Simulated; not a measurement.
# Se4HAs2, BLYP with spin-orbit coupling: a self-consistent calculation at fixed positions

Program: an electronic-structure code (development build), plane waves with its own PAW datasets. The cell is a known structure type with other elements put in, at an estimated volume. It was generated, and needn't be a real material.

## Input

Lengths are in Å, energies in eV and positions fractional. Keys for the starting density, mixing and convergence are left out.

```yaml
crystal:
  lattice:
    - [0.0, 5.505674, 0.0]
    - [5.505674, 0.0, 0.0]
    - [2.752837, 2.752837, -5.635578]
  atoms:
    - { symbol: Se, position: [0.367, 0.407, 0.726] }
    - { symbol: Se, position: [0.593, 0.093, 0.274] }
    - { symbol: Se, position: [0.907, 0.867, 0.726] }
    - { symbol: Se, position: [0.133, 0.633, 0.274] }
    - { symbol: H, position: [0.0, 0.0, 0.0] }
    - { symbol: As, position: [0.75, 0.25, 0.5] }
    - { symbol: As, position: [0.5, 0.5, 0.0] }
kpoints:
  mp_grid: { grid: [4, 4, 3], shift: [0.5, 0.5, 0.5] }
magnetization:
  noncollinear: true
  spin_orbit: true
scf:
  occupations: { method: fermi_dirac }
hamiltonian:
  pseudopotentials: { kind: paw_fr }
  xc: blyp
basis:
  ecutwfc: 420
```

## Result

- Free energy: -31668.2256 eV per cell, -4524.0322 eV per atom (its zero depends on the PAW datasets)
- Energy extrapolated to zero smearing: -31668.1543 eV per cell
- Valence electrons: 95
- k-points at the start of the run: 24
- Spin: spinor wavefunctions, with every site's spin moment under 0.01 μB

Electrons near each atom are the smooth valence density's integral over a sphere (radii in Å: Se 1.40, H 0.66, As 1.40). The spheres may overlap, only waves up to 11 Å⁻¹ are summed, and the values aren't ionic charges.

| Atom | Electrons |
|---|---|
| Se 1 | 14.92 |
| Se 2 | 14.92 |
| Se 3 | 14.92 |
| Se 4 | 14.92 |
| H 5 | 0.43 |
| As 6 | 14.01 |
| As 7 | 13.99 |

Long-wave Fourier components of the smooth valence density, as its integral over the cell times exp(-iG·r), in electrons:

| h k l | d, Å | Re | Im |
|---|---|---|---|
| 0 0 1 | 5.636 | -7.63 | 0.00 |
| 0 1 0 | 4.947 | -11.7 | -7.32 |
| 1 0 0 | 4.947 | -11.7 | 7.32 |
| 0 1 1 | 4.947 | -11.7 | 7.32 |
| 1 0 1 | 4.947 | -11.7 | -7.32 |
| 1 1 1 | 3.893 | -0.04 | 0.00 |
| 1 -1 0 | 3.893 | -0.04 | 0.00 |
| 1 1 0 | 3.203 | 21.5 | 44.1 |
| 1 1 2 | 3.203 | 21.5 | -44.1 |
| 1 -1 1 | 3.203 | 21.5 | 44.1 |
| 1 -1 -1 | 3.203 | 21.5 | -44.1 |
| 0 1 -1 | 3.103 | -9.50 | 13.0 |
| 1 0 -1 | 3.103 | -9.50 | -13.0 |
| 0 1 2 | 3.103 | -9.50 | -13.0 |

This state isn't known to be the ground state.
